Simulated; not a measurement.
# Al2B2O6, ωPBEh: a self-consistent calculation at fixed positions

Program: an electronic-structure code (development build), plane waves with its own PAW datasets. The cell is strained, with displaced atoms. It was generated, and needn't be a real material.

## Input

Lengths are in Å, energies in eV and positions fractional. Keys for the starting density, mixing and convergence are left out.

```yaml
crystal:
  lattice:
    - [4.519742, 0.019974, 0.065941]
    - [-2.242573, 3.952481, -0.029439]
    - [-2.186423, 1.315022, 4.583515]
  atoms:
    - { symbol: Al, position: [0.011915, 0.001334, 0.006165] }
    - { symbol: Al, position: [0.509228, 0.499869, 0.508572] }
    - { symbol: B, position: [0.243828, 0.746379, 0.752593] }
    - { symbol: B, position: [0.75138, 0.24849, 0.243395] }
    - { symbol: O, position: [0.947759, 0.752014, 0.753471] }
    - { symbol: O, position: [0.251577, 0.444566, 0.739072] }
    - { symbol: O, position: [0.556804, 0.051826, 0.74899] }
    - { symbol: O, position: [0.040831, 0.238726, 0.239624] }
    - { symbol: O, position: [0.765921, 0.562061, 0.250168] }
    - { symbol: O, position: [0.440932, 0.937205, 0.24793] }
kpoints:
  mp_grid: { grid: [3, 3, 3], shift: [0, 0, 0] }
magnetization:
  spin_polarized: false
scf:
  occupations: { method: fermi_dirac }
hamiltonian:
  pseudopotentials: { kind: paw }
  xc: wpbeh
basis:
  ecutwfc: 420
```

## Result

The hybrid ran on the mesh above. Its free energy and density were then corrected to a 5×5×4 mesh, by adding the change that a PBE run showed between the two meshes.

- Free energy: -4806.9208 eV per cell, -480.6921 eV per atom (its zero depends on the PAW datasets)
- Valence electrons: 48
- k-points at the start of the run: 14
- Spin: not polarised

Electrons near each atom are the smooth valence density's integral over a sphere (radii in Å: Al 1.40, B 1.15, O 0.95). The spheres may overlap, only waves up to 11 Å⁻¹ are summed, and the values aren't ionic charges.

| Atom | Electrons |
|---|---|
| Al 1 | 3.37 |
| Al 2 | 3.14 |
| B 3 | 5.08 |
| B 4 | 5.16 |
| O 5 | 6.02 |
| O 6 | 5.98 |
| O 7 | 5.95 |
| O 8 | 6.02 |
| O 9 | 5.97 |
| O 10 | 5.96 |

Long-wave Fourier components of the smooth valence density, as its integral over the cell times exp(-iG·r), in electrons:

| h k l | d, Å | Re | Im |
|---|---|---|---|
| 0 0 1 | 4.614 | 0.25 | 0.01 |
| 1 0 0 | 3.816 | 0.76 | 0.25 |
| 0 1 0 | 3.808 | 0.46 | 0.53 |
| 1 -1 -1 | 3.739 | -0.07 | -0.53 |
| 0 1 1 | 3.441 | -3.81 | -0.45 |
| 1 -1 0 | 3.441 | -4.89 | 0.10 |
| 1 0 -1 | 3.386 | -4.47 | 0.90 |
| 1 0 1 | 2.635 | 5.43 | -0.36 |
| 0 1 -1 | 2.604 | 4.75 | 0.17 |
| 1 -1 -2 | 2.560 | 3.63 | 0.04 |
| 0 0 2 | 2.307 | -23.4 | -1.05 |
| 1 1 0 | 2.289 | -8.85 | -0.11 |
| 1 -1 1 | 2.286 | -0.02 | 0.21 |
| 1 -2 -1 | 2.272 | -9.62 | 0.54 |

This state isn't known to be the ground state.
